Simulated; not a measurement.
# S4Si4Zr4, PBE: a self-consistent calculation at fixed positions

Program: an electronic-structure code (development build), plane waves with its own PAW datasets. The cell is disordered. It was generated, and needn't be a real material.

## Input

Lengths are in Å, energies in eV and positions fractional. Keys for the starting density, mixing and convergence are left out.

```yaml
crystal:
  lattice:
    - [6.173114, 0.636383, -0.461422]
    - [-0.145236, 6.009521, -1.20931]
    - [0.727327, -0.473314, 5.873233]
  atoms:
    - { symbol: S, position: [0.420188, 0.283772, 0.32346] }
    - { symbol: S, position: [0.668178, 0.599354, 0.756947] }
    - { symbol: S, position: [0.49607, 0.234181, 0.672556] }
    - { symbol: S, position: [0.313652, 0.900342, 0.099362] }
    - { symbol: Si, position: [0.794317, 0.416239, 0.115862] }
    - { symbol: Si, position: [0.248024, 0.981321, 0.765825] }
    - { symbol: Si, position: [0.086807, 0.210247, 0.204753] }
    - { symbol: Si, position: [0.981696, 0.714931, 0.451287] }
    - { symbol: Zr, position: [0.191157, 0.496046, 0.966424] }
    - { symbol: Zr, position: [0.743387, 0.971018, 0.092859] }
    - { symbol: Zr, position: [0.496984, 0.71904, 0.399566] }
    - { symbol: Zr, position: [0.914359, 0.189762, 0.611822] }
kpoints:
  mp_grid: { grid: [3, 3, 3], shift: [0.5, 0.0, 0.0] }
magnetization:
  spin_polarized: false
scf:
  occupations: { method: fermi_dirac }
  lower_state_search: "off"
hamiltonian:
  pseudopotentials: { kind: paw }
  xc: pbe
basis:
  ecutwfc: 420
```

## Result

- Free energy: -22887.8597 eV per cell, -1907.3216 eV per atom (its zero depends on the PAW datasets)
- Energy extrapolated to zero smearing: -22887.7220 eV per cell
- Valence electrons: 88
- k-points at the start of the run: 14
- Spin: not polarised

Electrons near each atom are the smooth valence density's integral over a sphere (radii in Å: S 1.32, Si 1.40, Zr 1.40). The spheres may overlap, only waves up to 11 Å⁻¹ are summed, and the values aren't ionic charges.

| Atom | Electrons |
|---|---|
| S 1 | 5.57 |
| S 2 | 5.39 |
| S 3 | 5.52 |
| S 4 | 5.77 |
| Si 5 | 3.54 |
| Si 6 | 3.56 |
| Si 7 | 4.03 |
| Si 8 | 3.09 |
| Zr 9 | 10.12 |
| Zr 10 | 10.04 |
| Zr 11 | 10.14 |
| Zr 12 | 10.14 |

Long-wave Fourier components of the smooth valence density, as its integral over the cell times exp(-iG·r), in electrons:

| h k l | d, Å | Re | Im |
|---|---|---|---|
| 1 0 0 | 6.183 | -5.38 | 1.53 |
| 0 1 0 | 5.860 | 1.38 | -2.96 |
| 0 0 1 | 5.693 | 2.52 | -3.51 |
| 0 1 -1 | 4.816 | -7.95 | 6.93 |
| 1 1 0 | 4.499 | 1.67 | -2.09 |
| 1 0 1 | 4.338 | 3.45 | 1.08 |
| 1 0 -1 | 4.053 | 6.12 | -10.5 |
| 1 -1 0 | 4.043 | 0.60 | 16.7 |
| 1 1 -1 | 3.856 | -10.3 | 8.99 |
| 1 -1 1 | 3.745 | -0.54 | 3.27 |
| 0 1 1 | 3.607 | 6.26 | -1.59 |
| 1 1 1 | 3.275 | -5.21 | 14.4 |
| 2 0 0 | 3.091 | -1.17 | 2.82 |
| 1 -1 -1 | 2.978 | -7.60 | 3.08 |

This state isn't known to be the ground state.
